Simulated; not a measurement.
# F6NaBiCs2, HSE06: a self-consistent calculation at fixed positions

Program: an electronic-structure code (development build), plane waves with its own PAW datasets. The cell is strained, with displaced atoms. It was generated, and needn't be a real material.

## Input

Lengths are in Å, energies in eV and positions fractional. Keys for the starting density, mixing and convergence are left out.

```yaml
crystal:
  lattice:
    - [0.008874, 4.520795, 4.471729]
    - [4.517725, -0.000582, 4.481185]
    - [4.491608, 4.504134, 0.025535]
  atoms:
    - { symbol: F, position: [0.760242, 0.246518, 0.250391] }
    - { symbol: F, position: [0.25434, 0.753117, 0.225346] }
    - { symbol: F, position: [0.225335, 0.774991, 0.755657] }
    - { symbol: F, position: [0.75359, 0.237679, 0.776107] }
    - { symbol: F, position: [0.224118, 0.243589, 0.746019] }
    - { symbol: F, position: [0.766997, 0.769678, 0.225421] }
    - { symbol: Na, position: [0.502915, 0.497118, 0.518817] }
    - { symbol: Bi, position: [0.994795, 0.999753, 0.01002] }
    - { symbol: Cs, position: [0.280965, 0.247871, 0.227983] }
    - { symbol: Cs, position: [0.757439, 0.74358, 0.745707] }
kpoints:
  mp_grid: { grid: [2, 2, 2], shift: [0, 0, 0] }
magnetization:
  spin_polarized: false
scf:
  occupations: { method: gaussian, width: 0.0944 }
hamiltonian:
  pseudopotentials: { kind: paw }
  xc: hse06
basis:
  ecutwfc: 420
```

## Result

The hybrid ran on the mesh above. Its free energy and density were then corrected to a 4×4×4 mesh, by adding the change that a PBE run showed between the two meshes.

- Free energy: -30095.9191 eV per cell, -3009.5919 eV per atom (its zero depends on the PAW datasets)
- Valence electrons: 84
- k-points at the start of the run: 8
- Spin: not polarised

Electrons near each atom are the smooth valence density's integral over a sphere (radii in Å: F 0.96, Na 1.40, Bi 1.40, Cs 1.40). The spheres may overlap, only waves up to 11 Å⁻¹ are summed, and the values aren't ionic charges.

| Atom | Electrons |
|---|---|
| F 1 | 6.76 |
| F 2 | 6.76 |
| F 3 | 6.76 |
| F 4 | 6.77 |
| F 5 | 6.77 |
| F 6 | 6.79 |
| Na 7 | 8.33 |
| Bi 8 | 12.99 |
| Cs 9 | 6.72 |
| Cs 10 | 6.71 |

Long-wave Fourier components of the smooth valence density, as its integral over the cell times exp(-iG·r), in electrons:

| h k l | d, Å | Re | Im |
|---|---|---|---|
| 0 1 0 | 5.201 | 6.36 | -0.27 |
| 1 1 1 | 5.200 | 7.43 | 0.68 |
| 1 0 0 | 5.186 | 5.92 | 0.72 |
| 0 0 1 | 5.161 | 7.45 | 0.30 |
| 1 0 1 | 4.513 | 20.4 | 1.27 |
| 0 1 1 | 4.500 | 20.5 | -0.53 |
| 1 1 0 | 4.464 | 20.9 | 1.27 |
| 1 -1 0 | 3.193 | 10.6 | -0.82 |
| 1 2 1 | 3.182 | 10.8 | 0.36 |
| 1 1 2 | 3.180 | 10.4 | 0.74 |
| 2 1 1 | 3.179 | 10.8 | -2.60 |
| 0 1 -1 | 3.168 | 10.7 | 1.65 |
| 1 0 -1 | 3.157 | 10.2 | -0.12 |
| 2 0 1 | 2.721 | 3.83 | 1.47 |

This state isn't known to be the ground state.
